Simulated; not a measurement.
# ZrBaO3, a composed functional: a self-consistent calculation at fixed positions

Program: an electronic-structure code (development build), plane waves with its own PAW datasets. The cell matches entry 1532743 of the Crystallography Open Database, at 0.964 times its volume per atom.

## Input

Lengths are in Å, energies in eV and positions fractional. Keys for the starting density, mixing and convergence are left out.

```yaml
crystal:
  lattice:
    - [4.14085, 0.0, 0.0]
    - [0.0, 4.14085, 0.0]
    - [0.0, 0.0, 4.14085]
  atoms:
    - { symbol: Zr, position: [0.0, 0.0, 0.0] }
    - { symbol: Ba, position: [0.5, 0.5, 0.5] }
    - { symbol: O, position: [0.5, 0.0, 0.0] }
    - { symbol: O, position: [0.0, 0.5, 0.0] }
    - { symbol: O, position: [0.0, 0.0, 0.5] }
kpoints:
  mp_grid: { grid: [4, 4, 4], shift: [0.0, 0.0, 0.0] }
magnetization:
  spin_polarized: false
scf:
  occupations: { method: fermi_dirac }
  lower_state_search: "off"
hamiltonian:
  pseudopotentials: { kind: paw }
  xc: { exchange: { rpbe: 0.63, rpw86: 0.37 }, correlation: lyp }
basis:
  ecutwfc: 420
```

## Result

- Free energy: -11895.7294 eV per cell, -2379.1459 eV per atom (its zero depends on the PAW datasets)
- Energy extrapolated to zero smearing: -11895.7294 eV per cell
- Valence electrons: 40
- k-points at the start of the run: 10
- Spin: not polarised

Electrons near each atom are the smooth valence density's integral over a sphere (radii in Å: Zr 1.40, Ba 1.40, O 0.95). The spheres may overlap, only waves up to 11 Å⁻¹ are summed, and the values aren't ionic charges.

| Atom | Electrons |
|---|---|
| Zr 1 | 10.58 |
| Ba 2 | 7.40 |
| O 3 | 5.79 |
| O 4 | 5.79 |
| O 5 | 5.79 |

Long-wave Fourier components of the smooth valence density, as its integral over the cell times exp(-iG·r), in electrons:

| h k l | d, Å | Re | Im |
|---|---|---|---|
| 0 0 1 | 4.141 | 7.71 | 0.00 |
| 0 1 0 | 4.141 | 7.71 | 0.00 |
| 1 0 0 | 4.141 | 7.71 | 0.00 |
| 0 1 1 | 2.928 | 4.49 | 0.00 |
| 0 1 -1 | 2.928 | 4.49 | 0.00 |
| 1 0 1 | 2.928 | 4.49 | 0.00 |
| 1 0 -1 | 2.928 | 4.49 | 0.00 |
| 1 1 0 | 2.928 | 4.49 | 0.00 |
| 1 -1 0 | 2.928 | 4.49 | 0.00 |
| 1 1 1 | 2.391 | -9.09 | 0.00 |
| 1 1 -1 | 2.391 | -9.09 | 0.00 |
| 1 -1 1 | 2.391 | -9.09 | 0.00 |
| 1 -1 -1 | 2.391 | -9.09 | 0.00 |
| 0 0 2 | 2.070 | 14.3 | 0.00 |

This state isn't known to be the ground state.
